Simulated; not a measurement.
# SF8Si2, a composed functional: a self-consistent calculation at fixed positions

Program: an electronic-structure code (development build), plane waves with its own PAW datasets. The cell is a slab in vacuum. It was generated, and needn't be a real material.

## Input

Lengths are in Å, energies in eV and positions fractional. Keys for the starting density, mixing and convergence are left out.

```yaml
crystal:
  lattice:
    - [6.75981, 0.0, 0.0]
    - [-1.928156, -4.690917, 0.0]
    - [0.0, 0.0, 14.643634]
  atoms:
    - { symbol: S, position: [0.056533, 0.031784, 0.07044] }
    - { symbol: F, position: [0.282585, 0.643767, 0.089765] }
    - { symbol: F, position: [0.834174, 0.428356, 0.046744] }
    - { symbol: F, position: [0.663183, 0.830494, 0.110346] }
    - { symbol: F, position: [0.485309, 0.243623, 0.020151] }
    - { symbol: F, position: [0.432176, 0.504041, 0.207107] }
    - { symbol: F, position: [0.984987, 0.269305, 0.223893] }
    - { symbol: F, position: [0.986725, 0.723394, 0.228628] }
    - { symbol: F, position: [0.433122, 0.946807, 0.208439] }
    - { symbol: Si, position: [0.447161, 0.719769, 0.155593] }
    - { symbol: Si, position: [0.975212, 0.503329, 0.286648] }
kpoints:
  mp_grid: { grid: [3, 4, 1], shift: [0.5, 0.0, 0.0] }
magnetization:
  spin_polarized: false
scf:
  occupations: { method: fermi_dirac }
  lower_state_search: "off"
hamiltonian:
  pseudopotentials: { kind: paw }
  xc: { exchange: rpbe, correlation: lyp }
basis:
  ecutwfc: 420
```

## Result

- Free energy: -8668.9026 eV per cell, -788.0821 eV per atom (its zero depends on the PAW datasets)
- Energy extrapolated to zero smearing: -8668.7882 eV per cell
- Valence electrons: 70
- k-points at the start of the run: 7
- Spin: not polarised

Electrons near each atom are the smooth valence density's integral over a sphere (radii in Å: S 1.32, F 0.96, Si 1.40). The spheres may overlap, only waves up to 11 Å⁻¹ are summed, and the values aren't ionic charges.

| Atom | Electrons |
|---|---|
| S 1 | 4.51 |
| F 2 | 6.95 |
| F 3 | 6.40 |
| F 4 | 6.88 |
| F 5 | 6.41 |
| F 6 | 7.03 |
| F 7 | 6.84 |
| F 8 | 6.94 |
| F 9 | 6.94 |
| Si 10 | 13.51 |
| Si 11 | 7.37 |

Long-wave Fourier components of the smooth valence density, as its integral over the cell times exp(-iG·r), in electrons:

| h k l | d, Å | Re | Im |
|---|---|---|---|
| 0 0 1 | 14.644 | 37.0 | -47.1 |
| 0 0 2 | 7.322 | -8.64 | -34.1 |
| 1 0 0 | 6.252 | -2.40 | -2.00 |
| 1 0 1 | 5.750 | -9.76 | -0.40 |
| 1 0 -1 | 5.750 | -3.14 | 1.49 |
| 0 0 3 | 4.881 | -8.20 | -1.56 |
| 1 0 2 | 4.755 | -7.02 | 11.2 |
| 1 0 -2 | 4.755 | -3.86 | -1.42 |
| 1 -1 0 | 4.709 | -6.90 | 3.57 |
| 0 1 0 | 4.691 | -7.10 | 4.78 |
| 1 -1 1 | 4.483 | 4.89 | 4.66 |
| 1 -1 -1 | 4.483 | -9.50 | -4.57 |
| 0 1 1 | 4.467 | 5.12 | 4.72 |
| 0 1 -1 | 4.467 | -10.7 | -4.15 |

This state isn't known to be the ground state.
